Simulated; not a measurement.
# Cu2La2Se2O2, r2SCAN +U with spin-orbit coupling: a self-consistent calculation at fixed positions

Program: an electronic-structure code (development build), plane waves with its own PAW datasets. The cell matches entry 1532344 of the Crystallography Open Database, at 0.993 times its volume per atom.

## Input

Lengths are in Å, energies in eV and positions fractional. Keys for the starting density, mixing and convergence are left out.

```yaml
crystal:
  lattice:
    - [4.057488, 0.0, 0.0]
    - [0.0, 4.057488, 0.0]
    - [0.0, 0.0, 8.776666]
  atoms:
    - { symbol: Cu, position: [0.25, 0.75, 0.5], spin: 1, spin_axis: [0.0, 0.0, 1.0] }
    - { symbol: Cu, position: [0.75, 0.25, 0.5], spin: 1, spin_axis: [0.0, 0.0, 1.0] }
    - { symbol: La, position: [0.25, 0.25, 0.1398] }
    - { symbol: La, position: [0.75, 0.75, 0.8602] }
    - { symbol: Se, position: [0.25, 0.25, 0.6698] }
    - { symbol: Se, position: [0.75, 0.75, 0.3302] }
    - { symbol: O, position: [0.25, 0.75, 0.0] }
    - { symbol: O, position: [0.75, 0.25, 0.0] }
kpoints:
  mp_grid: { grid: [5, 5, 2], shift: [0.5, 0.5, 0.0] }
magnetization:
  noncollinear: true
  spin_orbit: true
scf:
  occupations: { method: fermi_dirac }
hamiltonian:
  pseudopotentials: { kind: paw_fr }
  xc: r2scan
  hubbard:
    projectors: all-electron-ortho-atomic
    sites: [{ species: Cu, l: d, u: 5.69, j: 0.43 }]
basis:
  ecutwfc: 500
```

## Result

- Free energy: -37859.1695 eV per cell, -4732.3962 eV per atom (its zero depends on the PAW datasets)
- Energy extrapolated to zero smearing: -37859.1695 eV per cell
- Valence electrons: 104
- k-points at the start of the run: 12
- Spin: spinor wavefunctions, with every site's spin moment under 0.01 μB

Electrons near each atom are the smooth valence density's integral over a sphere (radii in Å: Cu 1.40, La 1.40, Se 1.40, O 0.95). The spheres may overlap, only waves up to 11 Å⁻¹ are summed, and the values aren't ionic charges.

| Atom | Electrons |
|---|---|
| Cu 1 | 18.49 |
| Cu 2 | 18.49 |
| La 3 | 8.30 |
| La 4 | 8.30 |
| Se 5 | 15.19 |
| Se 6 | 15.19 |
| O 7 | 5.76 |
| O 8 | 5.76 |

Eigenvalues of the Hubbard occupation matrices (spin and orbital together):

- Cu 1 3d: 0.99 0.99 0.99 0.99 0.99 0.99 0.99 0.99 0.99 0.99
- Cu 2 3d: 0.99 0.99 0.99 0.99 0.99 0.99 0.99 0.99 0.99 0.99

Long-wave Fourier components of the smooth valence density, as its integral over the cell times exp(-iG·r), in electrons:

| h k l | d, Å | Re | Im |
|---|---|---|---|
| 0 0 1 | 8.777 | -27.5 | 0.00 |
| 0 0 2 | 4.388 | 27.6 | 0.00 |
| 0 1 1 | 3.683 | 13.3 | 0.00 |
| 0 1 -1 | 3.683 | -13.3 | 0.00 |
| 1 0 1 | 3.683 | 13.3 | 0.00 |
| 1 0 -1 | 3.683 | -13.3 | 0.00 |
| 0 1 2 | 2.979 | -26.2 | 0.00 |
| 0 1 -2 | 2.979 | 26.2 | 0.00 |
| 1 0 2 | 2.979 | -26.2 | 0.00 |
| 1 0 -2 | 2.979 | 26.2 | 0.00 |
| 0 0 3 | 2.926 | -5.26 | 0.00 |
| 1 1 0 | 2.869 | 8.99 | 0.00 |
| 1 -1 0 | 2.869 | -8.99 | 0.00 |
| 1 1 1 | 2.727 | -13.9 | 0.00 |

This state isn't known to be the ground state.
